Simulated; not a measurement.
# Fe2Cr4O8, a composed functional: a self-consistent calculation at fixed positions

Program: an electronic-structure code (development build), plane waves with its own PAW datasets. The cell matches entry 9007325 of the Crystallography Open Database, at 1.045 times its volume per atom.

## Input

Lengths are in Å, energies in eV and positions fractional. Keys for the starting density, mixing and convergence are left out.

```yaml
crystal:
  lattice:
    - [0.0, 4.25006869, 4.25006869]
    - [4.25006869, 0.0, 4.25006869]
    - [4.25006869, 4.25006869, 0.0]
  atoms:
    - { symbol: Fe, position: [0.125, 0.125, 0.125], spin: 4.0 }
    - { symbol: Fe, position: [0.875, 0.875, 0.875], spin: 4.0 }
    - { symbol: Cr, position: [0.5, 0.5, 0.5], spin: 3.0 }
    - { symbol: Cr, position: [0.0, 0.5, 0.5], spin: 3.0 }
    - { symbol: Cr, position: [0.5, 0.5, 0.0], spin: 3.0 }
    - { symbol: Cr, position: [0.5, 0.0, 0.5], spin: 3.0 }
    - { symbol: O, position: [0.26265, 0.26265, 0.26265], spin: 0.0 }
    - { symbol: O, position: [0.28795, 0.73735, 0.73735], spin: 0.0 }
    - { symbol: O, position: [0.26265, 0.26265, 0.71205], spin: 0.0 }
    - { symbol: O, position: [0.73735, 0.28795, 0.73735], spin: 0.0 }
    - { symbol: O, position: [0.71205, 0.26265, 0.26265], spin: 0.0 }
    - { symbol: O, position: [0.73735, 0.73735, 0.73735], spin: 0.0 }
    - { symbol: O, position: [0.26265, 0.71205, 0.26265], spin: 0.0 }
    - { symbol: O, position: [0.73735, 0.73735, 0.28795], spin: 0.0 }
kpoints:
  mp_grid: { grid: [4, 4, 4], shift: [0.0, 0.0, 0.0] }
magnetization:
  spin_polarized: true
scf:
  occupations: { method: fermi_dirac }
hamiltonian:
  pseudopotentials: { kind: paw }
  xc:
    exchange: { pbe: { weight: 1.0, kappa: 0.656, mu: 0.243 } }
    correlation: { pbesol: 1.0 }
basis:
  ecutwfc: 420
```

## Result

- Free energy: -27092.6390 eV per cell, -1935.1885 eV per atom (its zero depends on the PAW datasets)
- Energy extrapolated to zero smearing: -27092.5121 eV per cell
- Valence electrons: 136
- k-points at the start of the run: 8
- Spin: collinear
- Total spin moment of the cell: about -4.0 μB

Electrons near each atom are the smooth valence density's integral over a sphere (radii in Å: Fe 1.40, Cr 1.40, O 0.95). The spheres may overlap, only waves up to 11 Å⁻¹ are summed, and the values aren't ionic charges. The spin moments are the program's own, from other spheres that don't overlap.

| Atom | Electrons | Spin moment, μB |
|---|---|---|
| Fe 1 | 15.51 | 3.14 |
| Fe 2 | 15.51 | 3.14 |
| Cr 3 | 13.89 | -2.40 |
| Cr 4 | 13.89 | -2.40 |
| Cr 5 | 13.89 | -2.40 |
| Cr 6 | 13.89 | -2.40 |
| O 7 | 5.72 | 0.05 |
| O 8 | 5.72 | 0.05 |
| O 9 | 5.72 | 0.05 |
| O 10 | 5.72 | 0.05 |
| O 11 | 5.72 | 0.05 |
| O 12 | 5.72 | 0.05 |
| O 13 | 5.72 | 0.05 |
| O 14 | 5.72 | 0.05 |

Long-wave Fourier components of the smooth valence density, as its integral over the cell times exp(-iG·r), in electrons:

| h k l | d, Å | Re | Im |
|---|---|---|---|
| 0 0 1 | 4.908 | -9.08 | 0.00 |
| 0 1 0 | 4.908 | -9.08 | 0.00 |
| 1 0 0 | 4.908 | -9.08 | 0.00 |
| 1 1 1 | 4.908 | 9.08 | 0.00 |
| 0 1 -1 | 3.005 | 23.6 | 0.00 |
| 1 0 -1 | 3.005 | 23.6 | 0.00 |
| 1 1 2 | 3.005 | -23.6 | 0.00 |
| 1 2 1 | 3.005 | -23.6 | 0.00 |
| 1 -1 0 | 3.005 | 23.6 | 0.00 |
| 2 1 1 | 3.005 | -23.6 | 0.00 |
| 0 1 2 | 2.563 | -30.0 | 0.00 |
| 0 2 1 | 2.563 | -30.0 | 0.00 |
| 1 0 2 | 2.563 | -30.0 | 0.00 |
| 1 2 2 | 2.563 | -30.0 | 0.00 |

This state isn't known to be the ground state.
